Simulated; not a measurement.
# Gd2Te6Ge3, r2SCAN: a self-consistent calculation at fixed positions

Program: an electronic-structure code (development build), plane waves with its own PAW datasets. The cell is a known structure type with other elements put in, at an estimated volume. It was generated, and needn't be a real material.

## Input

Lengths are in Å, energies in eV and positions fractional. Keys for the starting density, mixing and convergence are left out.

```yaml
crystal:
  lattice:
    - [4.46925, 7.740967, 0.0]
    - [-4.46925, 7.740967, 0.0]
    - [0.0, 0.0, 4.742976]
  atoms:
    - { symbol: Gd, position: [0.3333, 0.3334, 0.0] }
    - { symbol: Gd, position: [0.6667, 0.6666, 0.0] }
    - { symbol: Te, position: [0.7128, 0.2872, 0.5] }
    - { symbol: Te, position: [0.2872, 0.0, 0.5] }
    - { symbol: Te, position: [0.0, 0.7128, 0.5] }
    - { symbol: Ge, position: [0.3871, 0.6129, 0.5] }
    - { symbol: Ge, position: [0.6129, 0.0, 0.5] }
    - { symbol: Ge, position: [0.0, 0.3871, 0.5] }
    - { symbol: Te, position: [0.1916, 0.8084, 0.0] }
    - { symbol: Te, position: [0.8084, 0.0, 0.0] }
    - { symbol: Te, position: [0.0, 0.1916, 0.0] }
kpoints:
  mp_grid: { grid: [3, 3, 4], shift: [0.0, 0.0, 0.5] }
magnetization:
  spin_polarized: false
scf:
  occupations: { method: methfessel_paxton, width: 0.0219 }
hamiltonian:
  pseudopotentials: { kind: paw }
  xc: r2scan
basis:
  ecutwfc: 500
```

## Result

- Free energy: -73552.6734 eV per cell, -6686.6067 eV per atom (its zero depends on the PAW datasets)
- Energy extrapolated to zero smearing: -73552.6732 eV per cell
- Valence electrons: 174
- k-points at the start of the run: 18 (the crystal's symmetry wasn't imposed)
- Spin: not polarised

Electrons near each atom are the smooth valence density's integral over a sphere (radii in Å: Gd 1.40, Te 1.40, Ge 1.40). The spheres may overlap, only waves up to 11 Å⁻¹ are summed, and the values aren't ionic charges.

| Atom | Electrons |
|---|---|
| Gd 1 | 15.72 |
| Gd 2 | 15.72 |
| Te 3 | 14.03 |
| Te 4 | 14.02 |
| Te 5 | 14.02 |
| Ge 6 | 12.69 |
| Ge 7 | 12.70 |
| Ge 8 | 12.70 |
| Te 9 | 14.08 |
| Te 10 | 14.08 |
| Te 11 | 14.08 |

Long-wave Fourier components of the smooth valence density, as its integral over the cell times exp(-iG·r), in electrons:

| h k l | d, Å | Re | Im |
|---|---|---|---|
| 1 0 0 | 7.741 | 9.86 | 0.00 |
| 0 1 0 | 7.741 | 9.84 | 0.00 |
| 1 1 0 | 7.741 | 9.86 | 0.00 |
| 0 0 1 | 4.743 | -7.55 | 0.00 |
| 1 -1 0 | 4.469 | -5.73 | 11.7 |
| 2 1 0 | 4.469 | -5.73 | -11.7 |
| 1 2 0 | 4.469 | -5.73 | 11.7 |
| 1 0 1 | 4.044 | 6.66 | 0.00 |
| 1 0 -1 | 4.044 | 6.65 | 0.00 |
| 0 1 1 | 4.044 | 6.65 | 0.00 |
| 0 1 -1 | 4.044 | 6.64 | 0.00 |
| 1 1 1 | 4.044 | 6.65 | 0.00 |
| 1 1 -1 | 4.044 | 6.66 | 0.00 |
| 2 0 0 | 3.870 | -12.7 | 0.00 |

This state isn't known to be the ground state.
